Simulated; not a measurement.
# CNH2, CAM-B3LYP: a self-consistent calculation at fixed positions

Program: an electronic-structure code (development build), plane waves with its own PAW datasets. The system is an isolated atom, molecule or cluster in a periodic box.

## Input

Lengths are in Å, energies in eV and positions fractional. Keys for the starting density, mixing and convergence are left out.

```yaml
crystal:
  lattice:
    - [9.099587, 0.0, 0.0]
    - [0.0, 9.588362, 0.0]
    - [0.0, 0.0, 9.483746]
  atoms:
    - { symbol: C, position: [0.517326439, 0.505816841, 0.483893499], spin: 0.0 }
    - { symbol: "N", position: [0.437833988, 0.592174363, 0.414517689], spin: 1.0 }
    - { symbol: H, position: [0.562166012, 0.532374389, 0.585482311], spin: 0.0 }
    - { symbol: H, position: [0.53862753, 0.407825637, 0.439351152], spin: 0.0 }
kpoints:
  mp_grid: { grid: [1, 1, 1], shift: [0, 0, 0] }
magnetization:
  spin_polarized: true
scf:
  occupations: { method: fermi_dirac, width: 0.0226 }
hamiltonian:
  pseudopotentials: { kind: paw }
  xc: cam_b3lyp
basis:
  ecutwfc: 420
```

## Result

- Free energy: -666.4747 eV per cell, -166.6187 eV per atom (its zero depends on the PAW datasets)
- Valence electrons: 11
- k-points at the start of the run: 1
- Spin: collinear
- Total spin moment of the cell: about 1.0 μB

Electrons near each atom are the smooth valence density's integral over a sphere (radii in Å: C 1.06, N 1.02, H 0.66). The spheres may overlap, only waves up to 11 Å⁻¹ are summed, and the values aren't ionic charges. The spin moments are the program's own, from other spheres that don't overlap.

| Atom | Electrons | Spin moment, μB |
|---|---|---|
| C 1 | 4.79 | -0.03 |
| N 2 | 4.89 | 0.42 |
| H 3 | 0.87 | 0.03 |
| H 4 | 0.91 | 0.03 |

Long-wave Fourier components of the smooth valence density, as its integral over the cell times exp(-iG·r), in electrons:

| h k l | d, Å | Re | Im |
|---|---|---|---|
| 0 1 0 | 9.588 | -9.47 | 2.60 |
| 0 0 1 | 9.484 | -9.54 | -2.84 |
| 1 0 0 | 9.100 | -9.89 | -0.99 |
| 0 1 1 | 6.743 | 9.41 | 0.15 |
| 0 1 -1 | 6.743 | 7.12 | -4.34 |
| 1 1 0 | 6.600 | 9.59 | -1.59 |
| 1 -1 0 | 6.600 | 7.50 | 2.92 |
| 1 0 1 | 6.566 | 7.62 | 3.23 |
| 1 0 -1 | 6.566 | 9.59 | -1.78 |
| 1 1 1 | 5.418 | -8.53 | -1.21 |
| 1 1 -1 | 5.418 | -8.14 | 3.89 |
| 1 -1 1 | 5.418 | -4.84 | -3.71 |
| 1 -1 -1 | 5.418 | -8.41 | -0.86 |
| 0 2 0 | 4.794 | 5.89 | -3.80 |

This state isn't known to be the ground state.
